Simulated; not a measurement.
# Co2Cl2O2, B3LYP: a self-consistent calculation at fixed positions

Program: an electronic-structure code (development build), plane waves with its own PAW datasets. The cell is a known structure type with other elements put in, at an estimated volume. It was generated, and needn't be a real material.

## Input

Lengths are in Å, energies in eV and positions fractional. Keys for the starting density, mixing and convergence are left out.

```yaml
crystal:
  lattice:
    - [3.78317452, 0.0, 0.0]
    - [0.0, 7.71767497, 0.0]
    - [0.0, 0.0, 3.3291937]
  atoms:
    - { symbol: Co, position: [0.0, 0.097, 0.5], spin: 3.0 }
    - { symbol: Co, position: [0.5, 0.903, 0.0], spin: 3.0 }
    - { symbol: Cl, position: [0.0, 0.305, 0.0] }
    - { symbol: Cl, position: [0.5, 0.695, 0.5] }
    - { symbol: O, position: [0.0, 0.917, 0.0] }
    - { symbol: O, position: [0.5, 0.083, 0.5] }
kpoints:
  mp_grid: { grid: [5, 3, 5], shift: [0, 0, 0] }
magnetization:
  spin_polarized: true
scf:
  occupations: { method: fermi_dirac, width: 0.0637 }
hamiltonian:
  pseudopotentials: { kind: paw }
  xc: b3lyp
basis:
  ecutwfc: 420
```

## Result

- Free energy: -13572.1143 eV per cell, -2262.0191 eV per atom (its zero depends on the PAW datasets)
- Energy extrapolated to zero smearing: -13572.1143 eV per cell
- Valence electrons: 60
- k-points at the start of the run: 18
- Spin: collinear, with every site's spin moment under 0.01 μB

Electrons near each atom are the smooth valence density's integral over a sphere (radii in Å: Co 1.39, Cl 1.28, O 0.95). The spheres may overlap, only waves up to 11 Å⁻¹ are summed, and the values aren't ionic charges.

| Atom | Electrons |
|---|---|
| Co 1 | 16.92 |
| Co 2 | 16.92 |
| Cl 3 | 6.19 |
| Cl 4 | 6.19 |
| O 5 | 5.68 |
| O 6 | 5.68 |

Long-wave Fourier components of the smooth valence density, as its integral over the cell times exp(-iG·r), in electrons:

| h k l | d, Å | Re | Im |
|---|---|---|---|
| 0 1 0 | 7.718 | 31.9 | 0.00 |
| 0 2 0 | 3.859 | 7.35 | 0.00 |
| 1 1 0 | 3.397 | 0.00 | -17.8 |
| 1 -1 0 | 3.397 | 0.00 | 17.8 |
| 0 1 1 | 3.057 | 0.00 | 12.0 |
| 0 1 -1 | 3.057 | 0.00 | 12.0 |
| 1 2 0 | 2.701 | 0.00 | -11.3 |
| 1 -2 0 | 2.701 | 0.00 | 11.3 |
| 0 3 0 | 2.573 | -1.19 | 0.00 |
| 0 2 1 | 2.521 | 0.00 | 31.3 |
| 0 2 -1 | 2.521 | 0.00 | 31.3 |
| 1 0 1 | 2.499 | -9.61 | 0.00 |
| 1 0 -1 | 2.499 | -9.61 | 0.00 |
| 1 1 1 | 2.378 | -12.9 | 0.00 |

This state isn't known to be the ground state. A hybrid can settle in a wrong state on a partly filled d or f shell, so these values are doubtful.
